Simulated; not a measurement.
# SeRh2P2, PBE with spin-orbit coupling: a self-consistent calculation at fixed positions

Program: an electronic-structure code (development build), plane waves with its own PAW datasets. The cell is a known structure type with other elements put in, at an estimated volume. It was generated, and needn't be a real material.

## Input

Lengths are in Å, energies in eV and positions fractional. Keys for the starting density, mixing and convergence are left out.

```yaml
crystal:
  lattice:
    - [0.0, 3.689663, 0.0]
    - [3.689663, 0.0, 0.0]
    - [1.844831, 1.844831, -6.16812]
  atoms:
    - { symbol: Se, position: [0.0, 0.0, 0.0] }
    - { symbol: Rh, position: [0.75, 0.25, 0.5] }
    - { symbol: Rh, position: [0.25, 0.75, 0.5] }
    - { symbol: P, position: [0.36, 0.36, 0.28] }
    - { symbol: P, position: [0.64, 0.64, 0.72] }
kpoints:
  mp_grid: { grid: [5, 5, 3], shift: [0.5, 0.5, 0.5] }
magnetization:
  noncollinear: true
  spin_orbit: true
scf:
  occupations: { method: fermi_dirac }
hamiltonian:
  pseudopotentials: { kind: paw_fr }
  xc: pbe
basis:
  ecutwfc: 420
```

## Result

- Free energy: -19790.1494 eV per cell, -3958.0299 eV per atom (its zero depends on the PAW datasets)
- Energy extrapolated to zero smearing: -19790.0923 eV per cell
- Valence electrons: 60
- k-points at the start of the run: 24
- Spin: spinor wavefunctions, with every site's spin moment under 0.01 μB

Electrons near each atom are the smooth valence density's integral over a sphere (radii in Å: Se 1.40, Rh 1.40, P 1.39). The spheres may overlap, only waves up to 11 Å⁻¹ are summed, and the values aren't ionic charges.

| Atom | Electrons |
|---|---|
| Se 1 | 14.67 |
| Rh 2 | 16.90 |
| Rh 3 | 16.90 |
| P 4 | 5.01 |
| P 5 | 5.01 |

Long-wave Fourier components of the smooth valence density, as its integral over the cell times exp(-iG·r), in electrons:

| h k l | d, Å | Re | Im |
|---|---|---|---|
| 0 0 1 | 6.168 | -17.2 | 0.00 |
| 0 1 0 | 3.535 | 8.94 | 0.00 |
| 0 1 1 | 3.535 | 8.94 | 0.00 |
| 1 0 0 | 3.535 | 8.94 | 0.00 |
| 1 0 1 | 3.535 | 8.94 | 0.00 |
| 0 0 2 | 3.084 | 29.6 | 0.00 |
| 0 1 2 | 2.746 | 12.6 | 0.00 |
| 0 1 -1 | 2.746 | 12.6 | 0.00 |
| 1 0 2 | 2.746 | 12.6 | 0.00 |
| 1 0 -1 | 2.746 | 12.6 | 0.00 |
| 1 1 1 | 2.609 | -6.57 | 0.00 |
| 1 -1 0 | 2.609 | -6.58 | 0.00 |
| 1 1 0 | 2.403 | 25.9 | 0.00 |
| 1 -1 1 | 2.403 | 25.9 | 0.00 |

This state isn't known to be the ground state.
